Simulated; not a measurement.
# Nb5Pd4P4, r2SCAN: a self-consistent calculation at fixed positions

Program: an electronic-structure code (development build), plane waves with its own PAW datasets. The cell is strained, with displaced atoms. It was generated, and needn't be a real material.

## Input

Lengths are in Å, energies in eV and positions fractional. Keys for the starting density, mixing and convergence are left out.

```yaml
crystal:
  lattice:
    - [0.023824, 0.00368, 3.625462]
    - [5.382468, -5.408682, 1.84127]
    - [5.051289, 5.101327, -1.773765]
  atoms:
    - { symbol: Nb, position: [0.003421, 0.000515, 0.97496] }
    - { symbol: Nb, position: [0.430559, 0.913065, 0.728077] }
    - { symbol: Nb, position: [0.32739, 0.326591, 0.929275] }
    - { symbol: Nb, position: [0.686686, 0.077568, 0.311543] }
    - { symbol: Nb, position: [0.717447, 0.686977, 0.10273] }
    - { symbol: Pd, position: [0.110476, 0.305384, 0.528508] }
    - { symbol: Pd, position: [0.379906, 0.456423, 0.324802] }
    - { symbol: Pd, position: [0.879467, 0.739684, 0.500792] }
    - { symbol: Pd, position: [0.570458, 0.507451, 0.702796] }
    - { symbol: P, position: [0.249985, 0.822464, 0.285957] }
    - { symbol: P, position: [0.000393, 0.702567, 0.812881] }
    - { symbol: P, position: [0.813015, 0.141734, 0.697942] }
    - { symbol: P, position: [0.974138, 0.310546, 0.189937] }
kpoints:
  mp_grid: { grid: [5, 3, 3], shift: [0.5, 0.5, 0.5] }
magnetization:
  spin_polarized: false
scf:
  occupations: { method: fermi_dirac }
  lower_state_search: "off"
hamiltonian:
  pseudopotentials: { kind: paw }
  xc: r2scan
basis:
  ecutwfc: 500
```

## Result

- Free energy: -53804.7208 eV per cell, -4138.8247 eV per atom (its zero depends on the PAW datasets)
- Energy extrapolated to zero smearing: -53804.6172 eV per cell
- Valence electrons: 157
- k-points at the start of the run: 23
- Spin: not polarised

Electrons near each atom are the smooth valence density's integral over a sphere (radii in Å: Nb 1.40, Pd 1.40, P 1.39). The spheres may overlap, only waves up to 11 Å⁻¹ are summed, and the values aren't ionic charges.

| Atom | Electrons |
|---|---|
| Nb 1 | 11.79 |
| Nb 2 | 11.76 |
| Nb 3 | 11.24 |
| Nb 4 | 11.27 |
| Nb 5 | 11.36 |
| Pd 6 | 17.70 |
| Pd 7 | 17.79 |
| Pd 8 | 17.70 |
| Pd 9 | 17.57 |
| P 10 | 5.11 |
| P 11 | 5.34 |
| P 12 | 5.17 |
| P 13 | 5.35 |

Long-wave Fourier components of the smooth valence density, as its integral over the cell times exp(-iG·r), in electrons:

| h k l | d, Å | Re | Im |
|---|---|---|---|
| 0 1 0 | 7.623 | -15.9 | -1.15 |
| 0 0 1 | 7.188 | -19.4 | 4.56 |
| 0 1 -1 | 5.250 | 16.2 | 0.54 |
| 0 1 1 | 5.210 | 11.1 | 1.94 |
| 0 2 0 | 3.812 | 1.41 | 14.1 |
| 0 0 2 | 3.594 | 0.66 | 2.62 |
| 1 1 0 | 3.438 | -6.12 | 9.91 |
| 1 0 0 | 3.429 | -3.72 | 2.01 |
| 1 1 -1 | 3.424 | -7.88 | -6.54 |
| 1 0 -1 | 3.410 | -6.53 | 2.82 |
| 0 2 -1 | 3.378 | 16.6 | -9.41 |
| 0 2 1 | 3.357 | 3.41 | -2.39 |
| 0 1 -2 | 3.261 | -4.51 | -4.78 |
| 0 1 2 | 3.241 | 14.5 | 2.78 |

This state isn't known to be the ground state.
